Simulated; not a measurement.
# Ti2Ge2Er2, PBE: a self-consistent calculation at fixed positions

Program: an electronic-structure code (development build), plane waves with its own PAW datasets. The cell matches entry 1532022 of the Crystallography Open Database, at 0.970 times its volume per atom.

## Input

Lengths are in Å, energies in eV and positions fractional. Keys for the starting density, mixing and convergence are left out.

```yaml
crystal:
  lattice:
    - [3.970699, 0.0, 0.0]
    - [0.0, 3.970699, 0.0]
    - [0.0, 0.0, 7.467682]
  atoms:
    - { symbol: Ti, position: [0.75, 0.25, 0.0] }
    - { symbol: Ti, position: [0.25, 0.75, 0.0] }
    - { symbol: Ge, position: [0.25, 0.25, 0.2491] }
    - { symbol: Ge, position: [0.75, 0.75, 0.7509] }
    - { symbol: Er, position: [0.25, 0.25, 0.6569] }
    - { symbol: Er, position: [0.75, 0.75, 0.3431] }
kpoints:
  mp_grid: { grid: [5, 5, 3], shift: [0.5, 0.5, 0.0] }
magnetization:
  spin_polarized: false
scf:
  occupations: { method: fermi_dirac }
  lower_state_search: "off"
hamiltonian:
  pseudopotentials: { kind: paw }
  xc: pbe
basis:
  ecutwfc: 420
```

## Result

- Free energy: -37765.0076 eV per cell, -6294.1679 eV per atom (its zero depends on the PAW datasets)
- Energy extrapolated to zero smearing: -37764.4160 eV per cell
- Valence electrons: 96
- k-points at the start of the run: 12
- Spin: not polarised

Electrons near each atom are the smooth valence density's integral over a sphere (radii in Å: Ti 1.40, Ge 1.40, Er 1.40). The spheres may overlap, only waves up to 11 Å⁻¹ are summed, and the values aren't ionic charges.

| Atom | Electrons |
|---|---|
| Ti 1 | 10.99 |
| Ti 2 | 10.99 |
| Ge 3 | 13.27 |
| Ge 4 | 13.27 |
| Er 5 | 20.08 |
| Er 6 | 20.08 |

Long-wave Fourier components of the smooth valence density, as its integral over the cell times exp(-iG·r), in electrons:

| h k l | d, Å | Re | Im |
|---|---|---|---|
| 0 0 1 | 7.468 | -0.31 | 0.00 |
| 0 0 2 | 3.734 | -17.7 | 0.00 |
| 0 1 1 | 3.506 | 5.46 | 0.00 |
| 0 1 -1 | 3.506 | -5.46 | 0.00 |
| 1 0 1 | 3.506 | 5.46 | 0.00 |
| 1 0 -1 | 3.506 | -5.46 | 0.00 |
| 1 1 0 | 2.808 | -32.8 | 0.00 |
| 1 -1 0 | 2.808 | 32.8 | 0.00 |
| 0 1 2 | 2.720 | -25.1 | 0.00 |
| 0 1 -2 | 2.720 | 25.1 | 0.00 |
| 1 0 2 | 2.720 | -25.1 | 0.00 |
| 1 0 -2 | 2.720 | 25.1 | 0.00 |
| 1 1 1 | 2.628 | 27.5 | 0.00 |
| 1 1 -1 | 2.628 | 27.5 | 0.00 |

This state isn't known to be the ground state.
